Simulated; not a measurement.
# Er4Nd4S4, a composed functional: a self-consistent calculation at fixed positions

Program: an electronic-structure code (development build), plane waves with its own PAW datasets. The cell is a known structure type with other elements put in, at an estimated volume. It was generated, and needn't be a real material.

## Input

Lengths are in Å, energies in eV and positions fractional. Keys for the starting density, mixing and convergence are left out.

```yaml
crystal:
  lattice:
    - [6.8259, 0.0, 0.0]
    - [-1.09598, 6.70744, 0.0]
    - [0.0, 0.0, 6.934091]
  atoms:
    - { symbol: Er, position: [0.0847, 0.2872, 0.116] }
    - { symbol: Er, position: [0.9153, 0.2128, 0.616] }
    - { symbol: Er, position: [0.9153, 0.7128, 0.884] }
    - { symbol: Er, position: [0.0847, 0.7872, 0.384] }
    - { symbol: Nd, position: [0.3177, 0.2106, 0.4647] }
    - { symbol: Nd, position: [0.6823, 0.2894, 0.9647] }
    - { symbol: Nd, position: [0.6823, 0.7894, 0.5353] }
    - { symbol: Nd, position: [0.3177, 0.7106, 0.0353] }
    - { symbol: S, position: [0.5543, 0.0083, 0.2396] }
    - { symbol: S, position: [0.4457, 0.4917, 0.7396] }
    - { symbol: S, position: [0.4457, 0.9917, 0.7604] }
    - { symbol: S, position: [0.5543, 0.5083, 0.2604] }
kpoints:
  mp_grid: { grid: [3, 3, 3], shift: [0.0, 0.0, 0.0] }
magnetization:
  spin_polarized: false
scf:
  occupations: { method: fermi_dirac, width: 0.1306 }
  lower_state_search: "off"
hamiltonian:
  pseudopotentials: { kind: paw }
  xc:
    exchange: { pbe: { weight: 1.0, kappa: 1.135, mu: 0.1512 } }
    correlation: { pbe: { weight: 1.0, beta: 0.0809 } }
basis:
  ecutwfc: 420
```

## Result

- Free energy: -80536.5723 eV per cell, -6711.3810 eV per atom (its zero depends on the PAW datasets)
- Energy extrapolated to zero smearing: -80533.8651 eV per cell
- Valence electrons: 168
- k-points at the start of the run: 10
- Spin: not polarised

Electrons near each atom are the smooth valence density's integral over a sphere (radii in Å: Er 1.40, Nd 1.40, S 1.32). The spheres may overlap, only waves up to 11 Å⁻¹ are summed, and the values aren't ionic charges.

| Atom | Electrons |
|---|---|
| Er 1 | 20.08 |
| Er 2 | 20.08 |
| Er 3 | 20.08 |
| Er 4 | 20.08 |
| Nd 5 | 11.77 |
| Nd 6 | 11.77 |
| Nd 7 | 11.77 |
| Nd 8 | 11.77 |
| S 9 | 5.37 |
| S 10 | 5.37 |
| S 11 | 5.37 |
| S 12 | 5.37 |

Long-wave Fourier components of the smooth valence density, as its integral over the cell times exp(-iG·r), in electrons:

| h k l | d, Å | Re | Im |
|---|---|---|---|
| 1 0 0 | 6.737 | 29.9 | 0.00 |
| 1 0 1 | 4.832 | -27.0 | 0.00 |
| 1 0 -1 | 4.832 | 27.0 | 0.00 |
| 0 1 1 | 4.821 | -21.1 | 0.00 |
| 0 1 -1 | 4.821 | -21.1 | 0.00 |
| 1 -1 1 | 4.155 | -13.9 | 0.00 |
| 1 -1 -1 | 4.155 | -13.9 | 0.00 |
| 1 1 1 | 3.722 | -2.90 | 0.00 |
| 1 1 -1 | 3.722 | -2.90 | 0.00 |
| 0 0 2 | 3.467 | 21.9 | 0.00 |
| 2 0 0 | 3.368 | 20.6 | 0.00 |
| 0 2 0 | 3.354 | -68.9 | 0.00 |
| 1 -2 0 | 3.216 | -49.2 | 0.00 |
| 1 0 2 | 3.083 | 6.20 | 0.00 |

This state isn't known to be the ground state.
